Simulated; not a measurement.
# F11Hf2VNa, a composed functional: a self-consistent calculation at fixed positions

Program: an electronic-structure code (development build), plane waves with its own PAW datasets. The cell is a slab in vacuum. It was generated, and needn't be a real material.

## Input

Lengths are in Å, energies in eV and positions fractional. Keys for the starting density, mixing and convergence are left out.

```yaml
crystal:
  lattice:
    - [6.546837, 0.0, 0.0]
    - [0.30074, -7.579257, 0.0]
    - [0.0, 0.0, 19.09161001]
  atoms:
    - { symbol: F, position: [0.860039, 0.081187, 0.55477825] }
    - { symbol: F, position: [0.369851, 0.293761, 0.55029766] }
    - { symbol: Hf, position: [0.370202, 0.859798, 0.45109131] }
    - { symbol: Hf, position: [0.372463, 0.29775, 0.45106783] }
    - { symbol: V, position: [0.881103, 0.574875, 0.45116932] }
    - { symbol: F, position: [0.354493, 0.557691, 0.45036831] }
    - { symbol: F, position: [0.088411, 0.780875, 0.46225422] }
    - { symbol: F, position: [0.083347, 0.363988, 0.45476503] }
    - { symbol: F, position: [0.668016, 0.347388, 0.44522175] }
    - { symbol: F, position: [0.677267, 0.752125, 0.45948299] }
    - { symbol: F, position: [0.193076, 0.069649, 0.4584874] }
    - { symbol: F, position: [0.524983, 0.065396, 0.45263713] }
    - { symbol: Na, position: [0.867188, 0.060277, 0.44873946] }
    - { symbol: F, position: [0.842693, 0.541347, 0.55105924] }
    - { symbol: F, position: [0.376026, 0.845144, 0.55436727] }
kpoints:
  mp_grid: { grid: [3, 3, 1], shift: [0.0, 0.5, 0.0] }
magnetization:
  spin_polarized: false
scf:
  occupations: { method: cold, width: 0.0369 }
  lower_state_search: "off"
hamiltonian:
  pseudopotentials: { kind: paw }
  xc: { exchange: { rpw86: 0.27, b88: 0.73 }, correlation: lyp }
efield:
  axis: 3
  dipole_correction: true
  amplitude: -0.051
basis:
  ecutwfc: 420
```

## Result

- Free energy: -44868.6839 eV per cell, -2991.2456 eV per atom (its zero depends on the PAW datasets)
- Energy extrapolated to zero smearing: -44868.6800 eV per cell
- Valence electrons: 151
- k-points at the start of the run: 5
- Spin: not polarised

Electrons near each atom are the smooth valence density's integral over a sphere (radii in Å: F 0.96, Hf 1.40, V 1.40, Na 1.40). The spheres may overlap, only waves up to 11 Å⁻¹ are summed, and the values aren't ionic charges.

| Atom | Electrons |
|---|---|
| F 1 | 6.58 |
| F 2 | 6.68 |
| Hf 3 | 24.57 |
| Hf 4 | 24.75 |
| V 5 | 12.29 |
| F 6 | 6.78 |
| F 7 | 6.76 |
| F 8 | 6.80 |
| F 9 | 6.75 |
| F 10 | 6.76 |
| F 11 | 6.84 |
| F 12 | 6.90 |
| Na 13 | 8.54 |
| F 14 | 6.56 |
| F 15 | 6.64 |

Long-wave Fourier components of the smooth valence density, as its integral over the cell times exp(-iG·r), in electrons:

| h k l | d, Å | Re | Im |
|---|---|---|---|
| 0 0 1 | 19.092 | -143 | -26.3 |
| 0 0 2 | 9.546 | 119 | 48.7 |
| 0 1 0 | 7.579 | 5.90 | -5.13 |
| 0 1 1 | 7.044 | -6.36 | 4.47 |
| 0 1 -1 | 7.044 | -4.88 | 4.88 |
| 1 0 0 | 6.542 | -22.5 | -23.8 |
| 0 0 3 | 6.364 | -84.4 | -64.5 |
| 1 0 1 | 6.189 | 13.5 | 29.2 |
| 1 0 -1 | 6.189 | 28.6 | 16.2 |
| 0 1 2 | 5.936 | 6.16 | -2.83 |
| 0 1 -2 | 5.936 | 3.53 | -3.88 |
| 1 0 2 | 5.396 | -3.09 | -31.3 |
| 1 0 -2 | 5.396 | -31.1 | -7.46 |
| 1 1 0 | 5.052 | -13.1 | -5.14 |

This state isn't known to be the ground state.
